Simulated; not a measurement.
# Co4Sn4Dy4, PBE: a self-consistent calculation at fixed positions

Program: an electronic-structure code (development build), plane waves with its own PAW datasets. The cell is strained, with displaced atoms. It was generated, and needn't be a real material.

## Input

Lengths are in Å, energies in eV and positions fractional. Keys for the starting density, mixing and convergence are left out.

```yaml
crystal:
  lattice:
    - [7.218477, -0.156211, 0.018039]
    - [-0.099236, 4.458305, -0.024828]
    - [0.01884, -0.040819, 7.527524]
  atoms:
    - { symbol: Co, position: [0.161085, 0.262268, 0.563961] }
    - { symbol: Co, position: [0.327535, 0.742581, 0.064788] }
    - { symbol: Co, position: [0.670201, 0.250924, 0.933338] }
    - { symbol: Co, position: [0.837908, 0.740351, 0.436937] }
    - { symbol: Sn, position: [0.832491, 0.273067, 0.583515] }
    - { symbol: Sn, position: [0.672684, 0.733914, 0.068981] }
    - { symbol: Sn, position: [0.332481, 0.256207, 0.9254] }
    - { symbol: Sn, position: [0.174663, 0.7456, 0.429066] }
    - { symbol: Dy, position: [0.019453, 0.239273, 0.202107] }
    - { symbol: Dy, position: [0.478559, 0.759354, 0.710566] }
    - { symbol: Dy, position: [0.510869, 0.261941, 0.292895] }
    - { symbol: Dy, position: [0.980015, 0.740633, 0.793781] }
kpoints:
  mp_grid: { grid: [3, 4, 3], shift: [0.5, 0.0, 0.5] }
magnetization:
  spin_polarized: false
scf:
  occupations: { method: fermi_dirac }
  lower_state_search: "off"
hamiltonian:
  pseudopotentials: { kind: paw }
  xc: pbe
basis:
  ecutwfc: 420
```

## Result

- Free energy: -87011.1641 eV per cell, -7250.9303 eV per atom (its zero depends on the PAW datasets)
- Energy extrapolated to zero smearing: -87009.5659 eV per cell
- Valence electrons: 204
- k-points at the start of the run: 19
- Spin: not polarised

Electrons near each atom are the smooth valence density's integral over a sphere (radii in Å: Co 1.39, Sn 1.40, Dy 1.40). The spheres may overlap, only waves up to 11 Å⁻¹ are summed, and the values aren't ionic charges.

| Atom | Electrons |
|---|---|
| Co 1 | 16.86 |
| Co 2 | 16.80 |
| Co 3 | 16.85 |
| Co 4 | 16.79 |
| Sn 5 | 12.65 |
| Sn 6 | 12.64 |
| Sn 7 | 12.65 |
| Sn 8 | 12.63 |
| Dy 9 | 17.95 |
| Dy 10 | 17.98 |
| Dy 11 | 17.96 |
| Dy 12 | 18.00 |

Long-wave Fourier components of the smooth valence density, as its integral over the cell times exp(-iG·r), in electrons:

| h k l | d, Å | Re | Im |
|---|---|---|---|
| 0 0 1 | 7.527 | 1.27 | 1.79 |
| 1 0 0 | 7.213 | 1.50 | -1.27 |
| 1 0 1 | 5.220 | -31.9 | 1.22 |
| 1 0 -1 | 5.196 | -27.7 | 0.56 |
| 0 1 0 | 4.455 | -6.32 | 0.11 |
| 1 -1 0 | 3.867 | -0.75 | -1.44 |
| 0 1 -1 | 3.852 | 18.3 | -0.29 |
| 0 1 1 | 3.816 | -15.2 | -0.49 |
| 0 0 2 | 3.764 | 11.6 | -0.41 |
| 1 1 0 | 3.718 | -0.23 | -1.08 |
| 2 0 0 | 3.607 | 7.51 | 2.46 |
| 1 -1 1 | 3.456 | -11.3 | -4.36 |
| 1 -1 -1 | 3.423 | -9.35 | 5.85 |
| 1 0 2 | 3.343 | -9.86 | -2.58 |

This state isn't known to be the ground state.
